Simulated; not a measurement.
# LaS2Rb, a composed functional: a self-consistent calculation at fixed positions

Program: an electronic-structure code (development build), plane waves with its own PAW datasets. The cell matches entry 4030785 of the Crystallography Open Database, at 1.030 times its volume per atom.

## Input

Lengths are in Å, energies in eV and positions fractional. Keys for the starting density, mixing and convergence are left out.

```yaml
crystal:
  lattice:
    - [2.169293, 1.25244353, 7.71909788]
    - [-2.169293, 1.25244353, 7.71909788]
    - [0.0, -2.50488707, 7.71909788]
  atoms:
    - { symbol: La, position: [0.5, 0.5, 0.5] }
    - { symbol: S, position: [0.2337, 0.2337, 0.2337] }
    - { symbol: S, position: [0.7663, 0.7663, 0.7663] }
    - { symbol: Rb, position: [0.0, 0.0, 0.0] }
kpoints:
  mp_grid: { grid: [5, 5, 5], shift: [0.0, 0.0, 0.0] }
magnetization:
  spin_polarized: false
scf:
  occupations: { method: fermi_dirac }
  lower_state_search: "off"
hamiltonian:
  pseudopotentials: { kind: paw }
  xc: { exchange: r2scan, correlation: pbe }
basis:
  ecutwfc: 500
```

## Result

- Free energy: -11362.3938 eV per cell, -2840.5985 eV per atom (its zero depends on the PAW datasets)
- Energy extrapolated to zero smearing: -11362.3938 eV per cell
- Valence electrons: 32
- k-points at the start of the run: 19
- Spin: not polarised

Electrons near each atom are the smooth valence density's integral over a sphere (radii in Å: La 1.40, S 1.32, Rb 1.40). The spheres may overlap, only waves up to 11 Å⁻¹ are summed, and the values aren't ionic charges.

| Atom | Electrons |
|---|---|
| La 1 | 8.08 |
| S 2 | 5.38 |
| S 3 | 5.38 |
| Rb 4 | 7.48 |

Long-wave Fourier components of the smooth valence density, as its integral over the cell times exp(-iG·r), in electrons:

| h k l | d, Å | Re | Im |
|---|---|---|---|
| 1 1 1 | 7.719 | -4.65 | 0.00 |
| 2 2 2 | 3.860 | 4.76 | 0.00 |
| 0 0 1 | 3.709 | 0.71 | 0.00 |
| 0 1 0 | 3.709 | 0.71 | 0.00 |
| 1 0 0 | 3.709 | 0.71 | 0.00 |
| 1 1 0 | 3.574 | 3.30 | 0.00 |
| 0 1 1 | 3.574 | 3.30 | 0.00 |
| 1 0 1 | 3.574 | 3.30 | 0.00 |
| 1 2 1 | 3.152 | 14.2 | 0.00 |
| 1 1 2 | 3.152 | 14.2 | 0.00 |
| 2 1 1 | 3.152 | 14.2 | 0.00 |
| 1 2 2 | 2.918 | 2.75 | 0.00 |
| 2 2 1 | 2.918 | 2.75 | 0.00 |
| 2 1 2 | 2.918 | 2.75 | 0.00 |

This state isn't known to be the ground state.
